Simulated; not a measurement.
# NdIr3, PBE: a self-consistent calculation at fixed positions

Program: an electronic-structure code (development build), plane waves with its own PAW datasets. The cell is a crystal's, with a point defect. It was generated, and needn't be a real material.

## Input

Lengths are in Å, energies in eV and positions fractional. Keys for the starting density, mixing and convergence are left out.

```yaml
crystal:
  lattice:
    - [3.937449, 0.005345, 0.009722]
    - [0.005345, 3.924412, -0.000218]
    - [0.009722, -0.000218, 3.920835]
  atoms:
    - { symbol: Nd, position: [0.001345, 0.525256, 0.498956] }
    - { symbol: Ir, position: [0.535806, 0.991957, 0.510965] }
    - { symbol: Ir, position: [0.518769, 0.465285, 0.980198] }
    - { symbol: Ir, position: [0.014649, 0.035933, 0.01917] }
kpoints:
  mp_grid: { grid: [5, 5, 5], shift: [0.5, 0.5, 0.5] }
magnetization:
  spin_polarized: false
scf:
  occupations: { method: fermi_dirac }
  lower_state_search: "off"
hamiltonian:
  pseudopotentials: { kind: paw }
  xc: pbe
basis:
  ecutwfc: 420
```

## Result

- Free energy: -43136.4870 eV per cell, -10784.1218 eV per atom (its zero depends on the PAW datasets)
- Energy extrapolated to zero smearing: -43136.3177 eV per cell
- Valence electrons: 65
- k-points at the start of the run: 63
- Spin: not polarised

Electrons near each atom are the smooth valence density's integral over a sphere (radii in Å: Nd 1.40, Ir 1.40). The spheres may overlap, only waves up to 11 Å⁻¹ are summed, and the values aren't ionic charges.

| Atom | Electrons |
|---|---|
| Nd 1 | 12.30 |
| Ir 2 | 16.29 |
| Ir 3 | 16.30 |
| Ir 4 | 16.30 |

Long-wave Fourier components of the smooth valence density, as the integral over the cell of the density times exp(-iG·r), in electrons:

| h k l | d, Å | Re | Im |
|---|---|---|---|
| 1 0 0 | 3.937 | -3.13 | 3.01 |
| 0 1 0 | 3.924 | 3.55 | -3.40 |
| 0 0 1 | 3.921 | 3.31 | 0.84 |
| 1 0 1 | 2.785 | 2.71 | -4.69 |
| 1 1 0 | 2.783 | 3.03 | 0.60 |
| 1 -1 0 | 2.776 | 3.13 | -0.18 |
| 0 1 -1 | 2.774 | -3.34 | -3.89 |
| 0 1 1 | 2.773 | -3.39 | -6.94 |
| 1 0 -1 | 2.771 | 3.47 | 1.12 |
| 1 1 1 | 2.273 | 24.0 | -3.76 |
| 1 -1 1 | 2.269 | 24.4 | -3.12 |
| 1 1 -1 | 2.266 | 24.8 | -2.97 |
| 1 -1 -1 | 2.262 | 23.8 | -2.20 |
| 2 0 0 | 1.969 | 18.6 | -4.74 |

This state isn't known to be the ground state. Spin polarisation was switched off, and a magnetic state may lie much lower.
